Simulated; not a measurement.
# In5CoNd, r2SCAN: a self-consistent calculation at fixed positions

Program: an electronic-structure code (development build), plane waves with its own PAW datasets. The cell is a known structure type with other elements put in, at an estimated volume. It was generated, and needn't be a real material.

## Input

Lengths are in Å, energies in eV and positions fractional. Keys for the starting density, mixing and convergence are left out.

```yaml
crystal:
  lattice:
    - [4.60902019, 0.0, 0.0]
    - [0.0, 4.60902019, 0.0]
    - [0.0, 0.0, 7.51208524]
  atoms:
    - { symbol: In, position: [0.0, 0.5, 0.3051] }
    - { symbol: In, position: [0.5, 0.0, 0.3051] }
    - { symbol: In, position: [0.0, 0.5, 0.6949] }
    - { symbol: In, position: [0.5, 0.0, 0.6949] }
    - { symbol: Co, position: [0.0, 0.0, 0.5], spin: 3.0 }
    - { symbol: In, position: [0.5, 0.5, 0.0] }
    - { symbol: Nd, position: [0.0, 0.0, 0.0], spin: -3.0 }
kpoints:
  mp_grid: { grid: [4, 4, 3], shift: [0.0, 0.0, 0.5] }
magnetization:
  spin_polarized: true
scf:
  occupations: { method: fermi_dirac, width: 0.023 }
hamiltonian:
  pseudopotentials: { kind: paw }
  xc: r2scan
basis:
  ecutwfc: 500
```

## Result

- Free energy: -40538.1154 eV per cell, -5791.1593 eV per atom (its zero depends on the PAW datasets)
- Energy extrapolated to zero smearing: -40538.1120 eV per cell
- Valence electrons: 96
- k-points at the start of the run: 26 (the crystal's symmetry wasn't imposed)
- Spin: collinear
- Total spin moment of the cell: about -3.1 μB

Electrons near each atom are the smooth valence density's integral over a sphere (radii in Å: In 1.40, Co 1.39, Nd 1.40). The spheres may overlap, only waves up to 11 Å⁻¹ are summed, and the values aren't ionic charges. The spin moments are the program's own, from other spheres that don't overlap.

| Atom | Electrons | Spin moment, μB |
|---|---|---|
| In 1 | 11.51 | -0.01 |
| In 2 | 11.51 | -0.01 |
| In 3 | 11.51 | -0.01 |
| In 4 | 11.51 | -0.01 |
| Co 5 | 16.59 | 0.69 |
| In 6 | 11.52 | -0.04 |
| Nd 7 | 11.65 | -3.38 |

Long-wave Fourier components of the smooth valence density, as its integral over the cell times exp(-iG·r), in electrons:

| h k l | d, Å | Re | Im |
|---|---|---|---|
| 0 0 1 | 7.512 | -8.18 | 0.00 |
| 0 1 0 | 4.609 | 14.7 | 0.00 |
| 1 0 0 | 4.609 | 14.7 | 0.00 |
| 0 1 1 | 3.929 | -14.8 | 0.00 |
| 0 1 -1 | 3.929 | -14.8 | 0.00 |
| 1 0 1 | 3.929 | -14.8 | 0.00 |
| 1 0 -1 | 3.929 | -14.8 | 0.00 |
| 0 0 2 | 3.756 | 3.75 | 0.00 |
| 1 1 0 | 3.259 | -3.99 | 0.00 |
| 1 -1 0 | 3.259 | -3.99 | 0.00 |
| 1 1 1 | 2.990 | 11.6 | 0.00 |
| 1 1 -1 | 2.990 | 11.6 | 0.00 |
| 1 -1 1 | 2.990 | 11.6 | 0.00 |
| 1 -1 -1 | 2.990 | 11.6 | 0.00 |

This state isn't known to be the ground state. An open f shell has many self-consistent states, and a run often ends in a higher one.
